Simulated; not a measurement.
# Sr2Si10, PBE: a self-consistent calculation at fixed positions

Program: an electronic-structure code (development build), plane waves with its own PAW datasets. The cell is a known structure type with other elements put in, at an estimated volume. It was generated, and needn't be a real material.

## Input

Lengths are in Å, energies in eV and positions fractional. Keys for the starting density, mixing and convergence are left out.

```yaml
crystal:
  lattice:
    - [0.0, 4.654125, 0.0]
    - [7.967734, 0.0, 0.0]
    - [3.983867, 2.327062, -6.552241]
  atoms:
    - { symbol: Sr, position: [0.0326, 0.7826, 0.4348] }
    - { symbol: Sr, position: [0.9674, 0.2174, 0.5652] }
    - { symbol: Si, position: [0.2897, 0.0397, 0.9206] }
    - { symbol: Si, position: [0.7103, 0.9603, 0.0794] }
    - { symbol: Si, position: [0.8076, 0.711, 0.8848] }
    - { symbol: Si, position: [0.8076, 0.4042, 0.8848] }
    - { symbol: Si, position: [0.1924, 0.5958, 0.1152] }
    - { symbol: Si, position: [0.1924, 0.289, 0.1152] }
    - { symbol: Si, position: [0.3774, 0.4028, 0.7452] }
    - { symbol: Si, position: [0.3774, 0.852, 0.7452] }
    - { symbol: Si, position: [0.6226, 0.148, 0.2548] }
    - { symbol: Si, position: [0.6226, 0.5972, 0.2548] }
kpoints:
  mp_grid: { grid: [4, 3, 3], shift: [0.0, 0.0, 0.0] }
magnetization:
  spin_polarized: false
scf:
  occupations: { method: fermi_dirac, width: 0.0203 }
  lower_state_search: "off"
hamiltonian:
  pseudopotentials: { kind: paw }
  xc: pbe
basis:
  ecutwfc: 420
```

## Result

- Free energy: -13447.3487 eV per cell, -1120.6124 eV per atom (its zero depends on the PAW datasets)
- Energy extrapolated to zero smearing: -13447.3466 eV per cell
- Valence electrons: 60
- k-points at the start of the run: 14
- Spin: not polarised

Electrons near each atom are the smooth valence density's integral over a sphere (radii in Å: Sr 1.40, Si 1.40). The spheres may overlap, only waves up to 11 Å⁻¹ are summed, and the values aren't ionic charges.

| Atom | Electrons |
|---|---|
| Sr 1 | 8.04 |
| Sr 2 | 8.04 |
| Si 3 | 3.34 |
| Si 4 | 3.34 |
| Si 5 | 3.39 |
| Si 6 | 3.39 |
| Si 7 | 3.39 |
| Si 8 | 3.39 |
| Si 9 | 3.29 |
| Si 10 | 3.29 |
| Si 11 | 3.29 |
| Si 12 | 3.29 |

Long-wave Fourier components of the smooth valence density, as its integral over the cell times exp(-iG·r), in electrons:

| h k l | d, Å | Re | Im |
|---|---|---|---|
| 0 1 0 | 6.808 | 1.36 | 0.00 |
| 0 1 1 | 6.808 | 1.36 | 0.00 |
| 0 0 1 | 6.552 | -0.59 | 0.00 |
| 1 0 0 | 4.386 | 8.46 | 0.00 |
| 1 0 1 | 4.386 | -8.46 | 0.00 |
| 0 2 1 | 3.984 | 5.97 | 0.00 |
| 0 1 -1 | 3.830 | -5.13 | 0.00 |
| 0 1 2 | 3.830 | -5.13 | 0.00 |
| 1 1 0 | 3.426 | 1.50 | 0.00 |
| 1 1 2 | 3.426 | -1.50 | 0.00 |
| 1 -1 1 | 3.426 | -1.50 | 0.00 |
| 1 -1 -1 | 3.426 | 1.50 | 0.00 |
| 0 2 0 | 3.404 | -8.45 | 0.00 |
| 0 2 2 | 3.404 | -8.45 | 0.00 |

This state isn't known to be the ground state.
